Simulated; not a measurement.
# W2Cu2O8, PBE +U: a self-consistent calculation at fixed positions

Program: an electronic-structure code (development build), plane waves with its own PAW datasets. The cell matches entry 4000808 of the Crystallography Open Database, at 0.983 times its volume per atom.

## Input

Lengths are in Å, energies in eV and positions fractional. Keys for the starting density, mixing and convergence are left out.

```yaml
crystal:
  lattice:
    - [4.66738765, 0.0, 0.0]
    - [0.7135884, 5.75362147, 0.0]
    - [-0.20214411, -0.11472131, 4.84174614]
  atoms:
    - { symbol: W, position: [0.02109, 0.17346, 0.25401], spin: 1.0 }
    - { symbol: W, position: [0.97891, 0.82654, 0.74599], spin: 1.0 }
    - { symbol: Cu, position: [0.4956, 0.6596, 0.2456], spin: 1.0 }
    - { symbol: Cu, position: [0.5044, 0.3404, 0.7544], spin: 1.0 }
    - { symbol: O, position: [0.251, 0.3543, 0.426], spin: 0.0 }
    - { symbol: O, position: [0.749, 0.6457, 0.574], spin: 0.0 }
    - { symbol: O, position: [0.217, 0.8825, 0.43], spin: 0.0 }
    - { symbol: O, position: [0.783, 0.1175, 0.57], spin: 0.0 }
    - { symbol: O, position: [0.734, 0.3803, 0.096], spin: 0.0 }
    - { symbol: O, position: [0.266, 0.6197, 0.904], spin: 0.0 }
    - { symbol: O, position: [0.783, 0.9075, 0.053], spin: 0.0 }
    - { symbol: O, position: [0.217, 0.0925, 0.947], spin: 0.0 }
kpoints:
  mp_grid: { grid: [4, 3, 4], shift: [0.0, 0.0, 0.0] }
magnetization:
  spin_polarized: true
scf:
  occupations: { method: fermi_dirac }
hamiltonian:
  pseudopotentials: { kind: paw }
  xc: pbe
  hubbard:
    projectors: all-electron-ortho-atomic
    sites:
      - { species: Cu, l: d, u: 2.0, j: 0.87 }
      - { species: W, l: d, u: 4.06, j: 0.62 }
basis:
  ecutwfc: 420
```

## Result

- Free energy: -38550.0182 eV per cell, -3212.5015 eV per atom (its zero depends on the PAW datasets)
- Energy extrapolated to zero smearing: -38550.0122 eV per cell
- Valence electrons: 114
- k-points at the start of the run: 26 (the crystal's symmetry wasn't imposed)
- Spin: collinear
- Total spin moment of the cell: about 0.0 μB

Electrons near each atom are the smooth valence density's integral over a sphere (radii in Å: W 1.40, Cu 1.40, O 0.95). The spheres may overlap, only waves up to 11 Å⁻¹ are summed, and the values aren't ionic charges. The spin moments are the program's own, from other spheres that don't overlap.

| Atom | Electrons | Spin moment, μB |
|---|---|---|
| W 1 | 13.76 | -0.01 |
| W 2 | 13.76 | 0.01 |
| Cu 3 | 18.93 | 0.62 |
| Cu 4 | 18.93 | -0.62 |
| O 5 | 5.81 | -0.05 |
| O 6 | 5.81 | 0.05 |
| O 7 | 5.82 | 0.05 |
| O 8 | 5.82 | -0.05 |
| O 9 | 5.79 | -0.01 |
| O 10 | 5.79 | 0.01 |
| O 11 | 5.81 | 0.00 |
| O 12 | 5.81 | 0.00 |

Long-wave Fourier components of the smooth valence density, as its integral over the cell times exp(-iG·r), in electrons:

| h k l | d, Å | Re | Im |
|---|---|---|---|
| 0 1 0 | 5.752 | -5.63 | 0.00 |
| 0 0 1 | 4.842 | 0.10 | 0.00 |
| 1 0 0 | 4.628 | -10.0 | 0.00 |
| 1 1 0 | 3.842 | 27.8 | 0.00 |
| 0 1 -1 | 3.748 | -8.23 | 0.00 |
| 0 1 1 | 3.662 | 8.29 | 0.00 |
| 1 0 -1 | 3.412 | 0.94 | 0.00 |
| 1 -1 0 | 3.409 | 28.6 | 0.00 |
| 1 0 1 | 3.283 | -4.59 | 0.00 |
| 1 1 -1 | 3.082 | 40.7 | 0.00 |
| 1 1 1 | 2.942 | -34.6 | 0.00 |
| 0 2 0 | 2.876 | -17.1 | 0.00 |
| 1 -1 -1 | 2.806 | -32.5 | 0.00 |
| 1 -1 1 | 2.769 | 31.2 | 0.00 |

This state isn't known to be the ground state.
